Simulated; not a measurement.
# BrH3B2, HSE06: a self-consistent calculation at fixed positions

Program: an electronic-structure code (development build), plane waves with its own PAW datasets. The cell is a known structure type with other elements put in, at an estimated volume. It was generated, and needn't be a real material.

## Input

Lengths are in Å, energies in eV and positions fractional. Keys for the starting density, mixing and convergence are left out.

```yaml
crystal:
  lattice:
    - [1.755503, 3.040621, 0.0]
    - [-1.755503, 3.040621, 0.0]
    - [0.0, 0.0, 5.953844]
  atoms:
    - { symbol: Br, position: [0.0, 0.0, 0.5] }
    - { symbol: H, position: [0.3333, 0.3334, 0.1455] }
    - { symbol: H, position: [0.6667, 0.6666, 0.8545] }
    - { symbol: H, position: [0.0, 0.0, 0.0] }
    - { symbol: B, position: [0.3333, 0.3334, 0.80057] }
    - { symbol: B, position: [0.6667, 0.6666, 0.19943] }
kpoints:
  mp_grid: { grid: [4, 4, 2], shift: [0, 0, 0] }
magnetization:
  spin_polarized: false
scf:
  occupations: { method: gaussian, width: 0.0787 }
hamiltonian:
  pseudopotentials: { kind: paw }
  xc: hse06
basis:
  ecutwfc: 420
```

## Result

The hybrid ran on the mesh above. Its free energy and density were then corrected to a 6×6×3 mesh, by adding the change that a PBE run showed between the two meshes.

- Free energy: -3133.5995 eV per cell, -522.2666 eV per atom (its zero depends on the PAW datasets)
- Valence electrons: 16
- k-points at the start of the run: 14
- Spin: not polarised

Electrons near each atom are the smooth valence density's integral over a sphere (radii in Å: Br 1.40, H 0.66, B 1.15). The spheres may overlap, only waves up to 11 Å⁻¹ are summed, and the values aren't ionic charges.

| Atom | Electrons |
|---|---|
| Br 1 | 6.01 |
| H 2 | 0.49 |
| H 3 | 0.49 |
| H 4 | 0.45 |
| B 5 | 1.96 |
| B 6 | 1.96 |

Long-wave Fourier components of the smooth valence density, as its integral over the cell times exp(-iG·r), in electrons:

| h k l | d, Å | Re | Im |
|---|---|---|---|
| 0 0 1 | 5.954 | -2.13 | 0.00 |
| 1 1 0 | 3.041 | 1.71 | 0.00 |
| 1 0 0 | 3.041 | 1.71 | 0.00 |
| 0 1 0 | 3.041 | 1.70 | 0.00 |
| 0 0 2 | 2.977 | 1.31 | 0.00 |
| 1 0 1 | 2.708 | -1.63 | 0.00 |
| 1 0 -1 | 2.708 | -3.09 | 0.00 |
| 1 1 1 | 2.708 | -3.09 | 0.00 |
| 1 1 -1 | 2.708 | -1.63 | 0.00 |
| 0 1 1 | 2.708 | -1.63 | 0.00 |
| 0 1 -1 | 2.708 | -3.09 | 0.00 |
| 1 0 2 | 2.127 | 1.62 | 0.00 |
| 1 0 -2 | 2.127 | 2.03 | 0.00 |
| 1 1 2 | 2.127 | 2.03 | 0.00 |

This state isn't known to be the ground state.
